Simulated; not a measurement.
# CdPb, a composed functional: a self-consistent calculation at fixed positions

Program: an electronic-structure code (development build), plane waves with its own PAW datasets. The cell is a known structure type with other elements put in, at an estimated volume. It was generated, and needn't be a real material.

## Input

Lengths are in Å, energies in eV and positions fractional. Keys for the starting density, mixing and convergence are left out.

```yaml
crystal:
  lattice:
    - [0.0, 3.143727, 3.143727]
    - [3.143727, 0.0, 3.143727]
    - [3.143727, 3.143727, 0.0]
  atoms:
    - { symbol: Cd, position: [0.0, 0.0, 0.0] }
    - { symbol: Pb, position: [0.25, 0.25, 0.25] }
kpoints:
  mp_grid: { grid: [5, 5, 5], shift: [0.0, 0.0, 0.0] }
magnetization:
  spin_polarized: false
scf:
  occupations: { method: gaussian, width: 0.1684 }
  lower_state_search: "off"
hamiltonian:
  pseudopotentials: { kind: paw }
  xc: { exchange: rpw86, correlation: lda }
basis:
  ecutwfc: 420
```

## Result

- Free energy: -20442.6405 eV per cell, -10221.3203 eV per atom (its zero depends on the PAW datasets)
- Energy extrapolated to zero smearing: -20442.6256 eV per cell
- Valence electrons: 34
- k-points at the start of the run: 10
- Spin: not polarised

Electrons near each atom are the smooth valence density's integral over a sphere (radii in Å: Cd 1.40, Pb 1.40). The spheres may overlap, only waves up to 11 Å⁻¹ are summed, and the values aren't ionic charges.

| Atom | Electrons |
|---|---|
| Cd 1 | 18.97 |
| Pb 2 | 12.20 |

Long-wave Fourier components of the smooth valence density, as its integral over the cell times exp(-iG·r), in electrons:

| h k l | d, Å | Re | Im |
|---|---|---|---|
| 0 0 1 | 3.630 | 15.0 | -8.89 |
| 0 1 0 | 3.630 | 15.0 | -8.89 |
| 1 0 0 | 3.630 | 15.0 | -8.89 |
| 1 1 1 | 3.630 | 15.0 | 8.89 |
| 0 1 1 | 3.144 | 6.03 | 0.00 |
| 1 0 1 | 3.144 | 6.03 | 0.00 |
| 1 1 0 | 3.144 | 6.03 | 0.00 |
| 0 1 -1 | 2.223 | 15.5 | 0.00 |
| 1 0 -1 | 2.223 | 15.5 | 0.00 |
| 1 1 2 | 2.223 | 15.5 | 0.00 |
| 1 2 1 | 2.223 | 15.5 | 0.00 |
| 1 -1 0 | 2.223 | 15.5 | 0.00 |
| 2 1 1 | 2.223 | 15.5 | 0.00 |
| 0 1 2 | 1.896 | 8.59 | 3.82 |

This state isn't known to be the ground state.
